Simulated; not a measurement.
# Ir6O8, r2SCAN: a self-consistent calculation at fixed positions

Program: an electronic-structure code (development build), plane waves with its own PAW datasets. The cell is a known structure type with other elements put in, at an estimated volume. It was generated, and needn't be a real material.

## Input

Lengths are in Å, energies in eV and positions fractional. Keys for the starting density, mixing and convergence are left out.

```yaml
crystal:
  lattice:
    - [0.0, 4.232327, 4.232327]
    - [4.232327, 0.0, 4.232327]
    - [4.232327, 4.232327, 0.0]
  atoms:
    - { symbol: Ir, position: [0.125, 0.125, 0.125] }
    - { symbol: Ir, position: [0.875, 0.875, 0.875] }
    - { symbol: Ir, position: [0.5, 0.5, 0.5] }
    - { symbol: Ir, position: [0.0, 0.5, 0.5] }
    - { symbol: Ir, position: [0.5, 0.5, 0.0] }
    - { symbol: Ir, position: [0.5, 0.0, 0.5] }
    - { symbol: O, position: [0.2591, 0.2591, 0.2591] }
    - { symbol: O, position: [0.2773, 0.7409, 0.7409] }
    - { symbol: O, position: [0.2591, 0.2591, 0.7227] }
    - { symbol: O, position: [0.7409, 0.2773, 0.7409] }
    - { symbol: O, position: [0.7227, 0.2591, 0.2591] }
    - { symbol: O, position: [0.7409, 0.7409, 0.7409] }
    - { symbol: O, position: [0.2591, 0.7227, 0.2591] }
    - { symbol: O, position: [0.7409, 0.7409, 0.2773] }
kpoints:
  mp_grid: { grid: [4, 4, 4], shift: [0.0, 0.0, 0.0] }
magnetization:
  spin_polarized: false
scf:
  occupations: { method: fermi_dirac, width: 0.0515 }
  lower_state_search: "off"
hamiltonian:
  pseudopotentials: { kind: paw }
  xc: r2scan
basis:
  ecutwfc: 500
```

## Result

- Free energy: -76219.7842 eV per cell, -5444.2703 eV per atom (its zero depends on the PAW datasets)
- Energy extrapolated to zero smearing: -76219.7602 eV per cell
- Valence electrons: 150
- k-points at the start of the run: 8
- Spin: not polarised

Electrons near each atom are the smooth valence density's integral over a sphere (radii in Å: Ir 1.40, O 0.95). The spheres may overlap, only waves up to 11 Å⁻¹ are summed, and the values aren't ionic charges.

| Atom | Electrons |
|---|---|
| Ir 1 | 16.34 |
| Ir 2 | 16.34 |
| Ir 3 | 16.52 |
| Ir 4 | 16.52 |
| Ir 5 | 16.52 |
| Ir 6 | 16.52 |
| O 7 | 5.84 |
| O 8 | 5.84 |
| O 9 | 5.84 |
| O 10 | 5.84 |
| O 11 | 5.84 |
| O 12 | 5.84 |
| O 13 | 5.84 |
| O 14 | 5.84 |

Long-wave Fourier components of the smooth valence density, as its integral over the cell times exp(-iG·r), in electrons:

| h k l | d, Å | Re | Im |
|---|---|---|---|
| 0 0 1 | 4.887 | -11.5 | 0.00 |
| 0 1 0 | 4.887 | -11.5 | 0.00 |
| 1 0 0 | 4.887 | -11.5 | 0.00 |
| 1 1 1 | 4.887 | 11.5 | 0.00 |
| 0 1 -1 | 2.993 | 20.2 | 0.00 |
| 1 0 -1 | 2.993 | 20.2 | 0.00 |
| 1 1 2 | 2.993 | -20.2 | 0.00 |
| 1 2 1 | 2.993 | -20.2 | 0.00 |
| 1 -1 0 | 2.993 | 20.2 | 0.00 |
| 2 1 1 | 2.993 | -20.2 | 0.00 |
| 1 1 -1 | 2.552 | 27.5 | 0.00 |
| 1 2 0 | 2.552 | -27.5 | 0.00 |
| 1 2 2 | 2.552 | -27.5 | 0.00 |
| 2 1 0 | 2.552 | -27.5 | 0.00 |

This state isn't known to be the ground state.
